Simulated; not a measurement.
# B3Ge6Nd3, PBE: a self-consistent calculation at fixed positions

Program: an electronic-structure code (development build), plane waves with its own PAW datasets. The cell is a known structure type with other elements put in, then strained and with its atoms displaced. It was generated, and needn't be a real material.

## Input

Lengths are in Å, energies in eV and positions fractional. Keys for the starting density, mixing and convergence are left out.

```yaml
crystal:
  lattice:
    - [2.856825, 5.00641, 0.081493]
    - [-2.945877, 5.057824, -0.009527]
    - [0.132228, 0.06036, 8.030106]
  atoms:
    - { symbol: B, position: [0.502792, 0.482338, 0.505577] }
    - { symbol: B, position: [0.513607, 0.00235, 0.847135] }
    - { symbol: B, position: [0.946073, 0.565074, 0.162284] }
    - { symbol: Ge, position: [0.18743, 0.103792, 0.997687] }
    - { symbol: Ge, position: [0.834853, 0.283261, 0.361207] }
    - { symbol: Ge, position: [0.691581, 0.170403, 0.673287] }
    - { symbol: Ge, position: [0.83927, 0.900725, 0.013935] }
    - { symbol: Ge, position: [0.137432, 0.715166, 0.333125] }
    - { symbol: Ge, position: [0.280582, 0.863551, 0.650165] }
    - { symbol: Nd, position: [0.484427, 0.521797, 0.99197] }
    - { symbol: Nd, position: [0.493749, 0.028132, 0.311868] }
    - { symbol: Nd, position: [0.033916, 0.469531, 0.673899] }
kpoints:
  mp_grid: { grid: [4, 4, 3], shift: [0.0, 0.5, 0.5] }
magnetization:
  spin_polarized: false
scf:
  occupations: { method: fermi_dirac }
  lower_state_search: "off"
hamiltonian:
  pseudopotentials: { kind: paw }
  xc: pbe
basis:
  ecutwfc: 420
```

## Result

- Free energy: -48226.3907 eV per cell, -4018.8659 eV per atom (its zero depends on the PAW datasets)
- Energy extrapolated to zero smearing: -48225.5329 eV per cell
- Valence electrons: 135
- k-points at the start of the run: 24
- Spin: not polarised

Electrons near each atom are the smooth valence density's integral over a sphere (radii in Å: B 1.15, Ge 1.40, Nd 1.40). The spheres may overlap, only waves up to 11 Å⁻¹ are summed, and the values aren't ionic charges.

| Atom | Electrons |
|---|---|
| B 1 | 2.81 |
| B 2 | 2.72 |
| B 3 | 2.51 |
| Ge 4 | 13.04 |
| Ge 5 | 13.00 |
| Ge 6 | 13.05 |
| Ge 7 | 13.09 |
| Ge 8 | 12.92 |
| Ge 9 | 12.85 |
| Nd 10 | 11.53 |
| Nd 11 | 11.53 |
| Nd 12 | 11.50 |

Long-wave Fourier components of the smooth valence density, as its integral over the cell times exp(-iG·r), in electrons:

| h k l | d, Å | Re | Im |
|---|---|---|---|
| 0 0 1 | 8.026 | -0.34 | 0.02 |
| 0 1 0 | 5.064 | 15.7 | -3.54 |
| 1 1 0 | 5.031 | 15.0 | 3.39 |
| 1 0 0 | 4.986 | 5.47 | -2.88 |
| 0 1 -1 | 4.324 | 3.51 | 3.99 |
| 1 0 1 | 4.304 | 0.71 | -4.66 |
| 1 1 1 | 4.292 | -3.63 | 1.80 |
| 0 1 1 | 4.244 | 12.4 | 4.73 |
| 1 1 -1 | 4.234 | -11.0 | 0.25 |
| 1 0 -1 | 4.170 | -4.24 | 3.35 |
| 0 0 2 | 4.013 | 2.55 | -0.94 |
| 1 0 2 | 3.182 | -2.43 | 0.08 |
| 0 1 -2 | 3.178 | 0.73 | 4.10 |
| 1 1 2 | 3.161 | 5.39 | -2.90 |

This state isn't known to be the ground state.
